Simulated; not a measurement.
# Cr4S8CuFe, PBE: a self-consistent calculation at fixed positions

Program: an electronic-structure code (development build), plane waves with its own PAW datasets. The cell is a crystal's, with a point defect. It was generated, and needn't be a real material.

## Input

Lengths are in Å, energies in eV and positions fractional. Keys for the starting density, mixing and convergence are left out.

```yaml
crystal:
  lattice:
    - [-0.052002, 4.818586, 4.814897]
    - [4.973583, -0.210669, 4.973564]
    - [4.779038, 4.782709, -0.016124]
  atoms:
    - { symbol: Cr, position: [0.651977, 0.591547, 0.598429] }
    - { symbol: S, position: [0.158643, 0.668437, 0.569777] }
    - { symbol: S, position: [0.62132, 0.594755, 0.14749] }
    - { symbol: S, position: [0.626199, 0.189778, 0.578373] }
    - { symbol: S, position: [0.124733, 0.151895, 0.138898] }
    - { symbol: S, position: [0.593937, 0.106482, 0.128792] }
    - { symbol: S, position: [0.159789, 0.09706, 0.612072] }
    - { symbol: S, position: [0.134145, 0.603101, 0.129428] }
    - { symbol: Cu, position: [0.742173, 0.754427, 0.710257] }
    - { symbol: Fe, position: [0.956472, 0.00901, 0.047807] }
    - { symbol: Cr, position: [0.360835, 0.404912, 0.35933] }
    - { symbol: Cr, position: [0.887518, 0.364708, 0.359304] }
    - { symbol: Cr, position: [0.375788, 0.372938, 0.886251] }
    - { symbol: S, position: [0.402493, 0.866342, 0.35897] }
kpoints:
  mp_grid: { grid: [3, 3, 3], shift: [0.5, 0.5, 0.0] }
magnetization:
  spin_polarized: false
scf:
  occupations: { method: fermi_dirac, width: 0.069 }
  lower_state_search: "off"
hamiltonian:
  pseudopotentials: { kind: paw }
  xc: pbe
basis:
  ecutwfc: 420
```

## Result

- Free energy: -31830.1581 eV per cell, -2273.5827 eV per atom (its zero depends on the PAW datasets)
- Energy extrapolated to zero smearing: -31830.0397 eV per cell
- Valence electrons: 139
- k-points at the start of the run: 14
- Spin: not polarised

Electrons near each atom are the smooth valence density's integral over a sphere (radii in Å: Cr 1.40, S 1.32, Cu 1.40, Fe 1.40). The spheres may overlap, only waves up to 11 Å⁻¹ are summed, and the values aren't ionic charges.

| Atom | Electrons |
|---|---|
| Cr 1 | 13.64 |
| S 2 | 5.45 |
| S 3 | 5.44 |
| S 4 | 5.50 |
| S 5 | 5.60 |
| S 6 | 5.70 |
| S 7 | 5.26 |
| S 8 | 5.49 |
| Cu 9 | 18.70 |
| Fe 10 | 15.82 |
| Cr 11 | 13.69 |
| Cr 12 | 14.08 |
| Cr 13 | 13.62 |
| S 14 | 5.70 |

Long-wave Fourier components of the smooth valence density, as its integral over the cell times exp(-iG·r), in electrons:

| h k l | d, Å | Re | Im |
|---|---|---|---|
| 0 1 0 | 5.879 | -17.3 | -2.58 |
| 1 0 0 | 5.632 | -4.21 | 13.0 |
| 0 0 1 | 5.577 | -9.46 | -1.65 |
| 1 1 1 | 5.553 | 7.60 | 3.42 |
| 1 0 1 | 4.899 | -4.60 | -20.6 |
| 1 1 0 | 4.899 | -0.30 | 1.75 |
| 0 1 1 | 4.896 | -1.70 | -7.77 |
| 1 -1 0 | 3.552 | 40.4 | 3.90 |
| 0 1 -1 | 3.525 | 41.0 | -6.34 |
| 1 2 1 | 3.512 | 28.3 | 4.62 |
| 1 0 -1 | 3.416 | 25.2 | 1.06 |
| 2 1 1 | 3.406 | 12.8 | 4.18 |
| 1 1 2 | 3.381 | 11.0 | 4.75 |
| 1 -1 1 | 3.032 | 17.9 | 28.5 |

This state isn't known to be the ground state.
